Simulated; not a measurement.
# Cd2C4N4, a composed functional: a self-consistent calculation at fixed positions

Program: an electronic-structure code (development build), plane waves with its own PAW datasets. The cell matches entry 4124709 of the Crystallography Open Database, at 1.048 times its volume per atom.

## Input

Lengths are in Å, energies in eV and positions fractional. Keys for the starting density, mixing and convergence are left out.

```yaml
crystal:
  lattice:
    - [6.400661, 0.0, 0.0]
    - [0.0, 6.400661, 0.0]
    - [0.0, 0.0, 6.400661]
  atoms:
    - { symbol: Cd, position: [0.5, 0.5, 0.5] }
    - { symbol: C, position: [0.1923, 0.1923, 0.1923] }
    - { symbol: C, position: [0.1923, 0.8077, 0.8077] }
    - { symbol: C, position: [0.8077, 0.8077, 0.1923] }
    - { symbol: C, position: [0.8077, 0.1923, 0.8077] }
    - { symbol: Cd, position: [0.0, 0.0, 0.0] }
    - { symbol: "N", position: [0.2988, 0.2988, 0.2988] }
    - { symbol: "N", position: [0.2988, 0.7012, 0.7012] }
    - { symbol: "N", position: [0.7012, 0.7012, 0.2988] }
    - { symbol: "N", position: [0.7012, 0.2988, 0.7012] }
kpoints:
  mp_grid: { grid: [3, 3, 3], shift: [0.0, 0.0, 0.0] }
magnetization:
  spin_polarized: false
scf:
  occupations: { method: methfessel_paxton, width: 0.0579 }
  lower_state_search: "off"
hamiltonian:
  pseudopotentials: { kind: paw }
  xc:
    exchange: { pbe: { weight: 1.0, kappa: 0.905, mu: 0.1134 } }
    correlation: pbesol
basis:
  ecutwfc: 420
```

## Result

- Free energy: -18843.3600 eV per cell, -1884.3360 eV per atom (its zero depends on the PAW datasets)
- Energy extrapolated to zero smearing: -18843.3600 eV per cell
- Valence electrons: 76
- k-points at the start of the run: 4
- Spin: not polarised

Electrons near each atom are the smooth valence density's integral over a sphere (radii in Å: Cd 1.40, C 1.06, N 1.02). The spheres may overlap, only waves up to 11 Å⁻¹ are summed, and the values aren't ionic charges.

| Atom | Electrons |
|---|---|
| Cd 1 | 18.69 |
| C 2 | 4.49 |
| C 3 | 4.49 |
| C 4 | 4.49 |
| C 5 | 4.49 |
| Cd 6 | 19.15 |
| N 7 | 5.26 |
| N 8 | 5.26 |
| N 9 | 5.26 |
| N 10 | 5.26 |

Long-wave Fourier components of the smooth valence density, as the integral over the cell of the density times exp(-iG·r), in electrons:

| h k l | d, Å | Re | Im |
|---|---|---|---|
| 0 0 1 | 6.401 | -0.47 | 0.00 |
| 0 1 0 | 6.401 | -0.47 | 0.00 |
| 1 0 0 | 6.401 | -0.47 | 0.00 |
| 0 1 1 | 4.526 | 35.9 | 0.00 |
| 0 1 -1 | 4.526 | 35.9 | 0.00 |
| 1 0 1 | 4.526 | 35.9 | 0.00 |
| 1 0 -1 | 4.526 | 35.9 | 0.00 |
| 1 1 0 | 4.526 | 35.9 | 0.00 |
| 1 -1 0 | 4.526 | 35.9 | 0.00 |
| 1 1 1 | 3.695 | 0.19 | 22.3 |
| 1 1 -1 | 3.695 | 0.19 | -22.3 |
| 1 -1 1 | 3.695 | 0.19 | -22.3 |
| 1 -1 -1 | 3.695 | 0.19 | 22.3 |
| 0 0 2 | 3.200 | 9.44 | 0.00 |

This state isn't known to be the ground state.
